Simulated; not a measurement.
# Y, revPBE: a self-consistent calculation at fixed positions

Program: an electronic-structure code (development build), plane waves with its own PAW datasets. The system is an isolated atom, molecule or cluster in a periodic box.

## Input

Lengths are in Å, energies in eV and positions fractional. Keys for the starting density, mixing and convergence are left out.

```yaml
crystal:
  lattice:
    - [7.245765, 0.0, 0.0]
    - [0.0, 7.245765, 0.0]
    - [0.0, 0.0, 7.245765]
  atoms:
    - { symbol: "Y", position: [0.5, 0.5, 0.5], spin: 1.0 }
kpoints:
  mp_grid: { grid: [1, 1, 1], shift: [0.0, 0.0, 0.0] }
magnetization:
  spin_polarized: true
scf:
  occupations: { method: fermi_dirac, width: 0.0107 }
hamiltonian:
  pseudopotentials: { kind: paw }
  xc: revpbe
basis:
  ecutwfc: 420
```

## Result

- Free energy: -3850.1689 eV per cell, -3850.1689 eV per atom (its zero depends on the PAW datasets)
- Energy extrapolated to zero smearing: -3850.1689 eV per cell
- Valence electrons: 11
- k-points at the start of the run: 1 (the crystal's symmetry wasn't imposed)
- Spin: collinear
- Total spin moment of the cell: about 1.0 μB

Electrons near each atom are the smooth valence density's integral over a sphere (radii in Å: Y 1.40). The spheres may overlap, only waves up to 11 Å⁻¹ are summed, and the values aren't ionic charges. The spin moments are the program's own, from other spheres that don't overlap.

| Atom | Electrons | Spin moment, μB |
|---|---|---|
| Y 1 | 8.69 | 0.97 |

Long-wave Fourier components of the smooth valence density, as its integral over the cell times exp(-iG·r), in electrons:

| h k l | d, Å | Re | Im |
|---|---|---|---|
| 0 0 1 | 7.246 | -9.13 | 0.00 |
| 0 1 0 | 7.246 | -9.13 | 0.00 |
| 1 0 0 | 7.246 | -9.15 | 0.00 |
| 0 1 1 | 5.123 | 7.81 | 0.00 |
| 0 1 -1 | 5.123 | 7.81 | 0.00 |
| 1 0 1 | 5.123 | 7.89 | 0.00 |
| 1 0 -1 | 5.123 | 7.89 | 0.00 |
| 1 1 0 | 5.123 | 7.89 | 0.00 |
| 1 -1 0 | 5.123 | 7.89 | 0.00 |
| 1 1 1 | 4.183 | -6.92 | 0.00 |
| 1 1 -1 | 4.183 | -6.92 | 0.00 |
| 1 -1 1 | 4.183 | -6.92 | 0.00 |
| 1 -1 -1 | 4.183 | -6.92 | 0.00 |
| 0 0 2 | 3.623 | 6.36 | 0.00 |

This state isn't known to be the ground state.
